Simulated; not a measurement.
# Ag2Ga2Se4Ca2CuCe, PBEsol: a self-consistent calculation at fixed positions

Program: an electronic-structure code (development build), plane waves with its own PAW datasets. The cell is a stack of two films. It was generated, and needn't be a real material.

## Input

Lengths are in Å, energies in eV and positions fractional. Keys for the starting density, mixing and convergence are left out.

```yaml
crystal:
  lattice:
    - [6.239962, -0.005525, -0.050743]
    - [2.688333, 5.045395, -0.049683]
    - [-0.086168, -0.057588, 10.421896]
  atoms:
    - { symbol: Ag, position: [0.996136, 0.38578, 0.551388] }
    - { symbol: Ag, position: [0.151906, 0.361372, 0.107639] }
    - { symbol: Ga, position: [0.739231, 0.028312, 0.242959] }
    - { symbol: Ga, position: [0.377812, 0.739683, 0.387511] }
    - { symbol: Se, position: [0.433084, 0.948702, 0.181129] }
    - { symbol: Se, position: [0.792773, 0.281054, 0.029844] }
    - { symbol: Se, position: [0.703368, 0.302041, 0.462098] }
    - { symbol: Se, position: [0.044937, 0.654516, 0.332401] }
    - { symbol: Ca, position: [0.106436, 0.062318, 0.802776] }
    - { symbol: Ca, position: [0.445727, 0.428824, 0.628819] }
    - { symbol: Cu, position: [0.41983, 0.422294, 0.906766] }
    - { symbol: Ce, position: [0.718035, 0.806362, 0.725861] }
kpoints:
  mp_grid: { grid: [3, 4, 2], shift: [0.0, 0.5, 0.0] }
magnetization:
  spin_polarized: false
scf:
  occupations: { method: cold, width: 0.0722 }
  lower_state_search: "off"
hamiltonian:
  pseudopotentials: { kind: paw }
  xc: pbesol
basis:
  ecutwfc: 420
```

## Result

- Free energy: -60886.3637 eV per cell, -5073.8636 eV per atom (its zero depends on the PAW datasets)
- Energy extrapolated to zero smearing: -60886.3524 eV per cell
- Valence electrons: 179
- k-points at the start of the run: 12
- Spin: not polarised

Electrons near each atom are the smooth valence density's integral over a sphere (radii in Å: Ag 1.40, Ga 1.40, Se 1.40, Ca 1.40, Cu 1.40, Ce 1.40). The spheres may overlap, only waves up to 11 Å⁻¹ are summed, and the values aren't ionic charges.

| Atom | Electrons |
|---|---|
| Ag 1 | 18.26 |
| Ag 2 | 18.13 |
| Ga 3 | 12.14 |
| Ga 4 | 11.95 |
| Se 5 | 15.23 |
| Se 6 | 14.95 |
| Se 7 | 15.43 |
| Se 8 | 15.10 |
| Ca 9 | 8.40 |
| Ca 10 | 8.83 |
| Cu 11 | 18.24 |
| Ce 12 | 9.31 |

Long-wave Fourier components of the smooth valence density, as its integral over the cell times exp(-iG·r), in electrons:

| h k l | d, Å | Re | Im |
|---|---|---|---|
| 0 0 1 | 10.420 | -2.64 | -23.5 |
| 1 0 0 | 5.509 | -0.67 | -0.06 |
| 0 0 2 | 5.210 | 8.64 | -2.95 |
| 1 1 0 | 5.100 | 3.53 | 5.40 |
| 0 1 0 | 5.048 | -26.6 | -31.6 |
| 1 0 -1 | 4.889 | -9.62 | -8.21 |
| 1 0 1 | 4.852 | -13.4 | -16.2 |
| 1 1 -1 | 4.617 | -9.28 | -4.40 |
| 0 1 -1 | 4.562 | -2.24 | -3.26 |
| 1 1 1 | 4.546 | 0.91 | 19.4 |
| 0 1 1 | 4.523 | 20.3 | -33.6 |
| 1 0 -2 | 3.803 | 2.22 | 18.9 |
| 1 0 2 | 3.768 | 9.79 | -3.24 |
| 1 1 -2 | 3.681 | 43.0 | -55.7 |

This state isn't known to be the ground state.
